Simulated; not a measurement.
# Y4Lu2Ge4C2, BLYP: a self-consistent calculation at fixed positions

Program: an electronic-structure code (development build), plane waves with its own PAW datasets. The cell is a known structure type with other elements put in, at an estimated volume, with no exact symmetry. It was generated, and needn't be a real material.

## Input

Lengths are in Å, energies in eV and positions fractional. Keys for the starting density, mixing and convergence are left out.

```yaml
crystal:
  lattice:
    - [7.3856898, 0.00403303, -0.14653884]
    - [0.00403303, 7.46522546, -0.09442941]
    - [-0.08844315, -0.05699301, 4.47376182]
  atoms:
    - { symbol: "Y", position: [0.161704, 0.664545, 0.493457] }
    - { symbol: "Y", position: [0.310526, 0.180197, 0.497397] }
    - { symbol: "Y", position: [0.822713, 0.319409, 0.524948] }
    - { symbol: "Y", position: [0.646529, 0.833072, 0.474714] }
    - { symbol: Lu, position: [0.013577, 0.000359, 0.032931] }
    - { symbol: Lu, position: [0.520491, 0.501083, 0.019497] }
    - { symbol: Ge, position: [0.624371, 0.108364, 0.001766] }
    - { symbol: Ge, position: [0.874825, 0.598331, 0.981882] }
    - { symbol: Ge, position: [0.358425, 0.856402, 0.997975] }
    - { symbol: Ge, position: [0.139891, 0.374073, 0.989857] }
    - { symbol: C, position: [0.016664, 0.011101, 0.508062] }
    - { symbol: C, position: [0.507805, 0.514766, 0.486854] }
kpoints:
  mp_grid: { grid: [3, 3, 4], shift: [0.0, 0.5, 0.5] }
magnetization:
  spin_polarized: false
scf:
  occupations: { method: fermi_dirac, width: 0.0382 }
  lower_state_search: "off"
hamiltonian:
  pseudopotentials: { kind: paw }
  xc: blyp
basis:
  ecutwfc: 420
```

## Result

- Free energy: -62687.1665 eV per cell, -5223.9305 eV per atom (its zero depends on the PAW datasets)
- Energy extrapolated to zero smearing: -62687.1533 eV per cell
- Valence electrons: 158
- k-points at the start of the run: 18
- Spin: not polarised

Electrons near each atom are the smooth valence density's integral over a sphere (radii in Å: Y 1.40, Lu 1.40, Ge 1.40, C 1.06). The spheres may overlap, only waves up to 11 Å⁻¹ are summed, and the values aren't ionic charges.

| Atom | Electrons |
|---|---|
| Y 1 | 8.87 |
| Y 2 | 8.88 |
| Y 3 | 8.87 |
| Y 4 | 8.87 |
| Lu 5 | 23.19 |
| Lu 6 | 23.24 |
| Ge 7 | 13.05 |
| Ge 8 | 13.12 |
| Ge 9 | 13.10 |
| Ge 10 | 13.13 |
| C 11 | 3.68 |
| C 12 | 3.67 |

Long-wave Fourier components of the smooth valence density, as its integral over the cell times exp(-iG·r), in electrons:

| h k l | d, Å | Re | Im |
|---|---|---|---|
| 0 1 0 | 7.463 | -1.69 | -0.31 |
| 1 0 0 | 7.381 | 0.06 | -1.79 |
| 1 1 0 | 5.249 | 19.7 | -7.34 |
| 1 -1 0 | 5.247 | 17.2 | -1.30 |
| 0 0 1 | 4.470 | 50.7 | -5.25 |
| 1 0 -1 | 3.892 | 0.43 | -0.93 |
| 0 1 -1 | 3.878 | -3.18 | 4.51 |
| 0 1 1 | 3.793 | 0.15 | -2.77 |
| 1 0 1 | 3.758 | -0.74 | 1.33 |
| 0 2 0 | 3.732 | 32.9 | -0.90 |
| 2 0 0 | 3.691 | 25.8 | -11.6 |
| 1 1 -1 | 3.483 | 16.1 | 3.01 |
| 1 -1 -1 | 3.420 | 13.8 | 3.89 |
| 1 -1 1 | 3.386 | 15.2 | -10.9 |

This state isn't known to be the ground state.
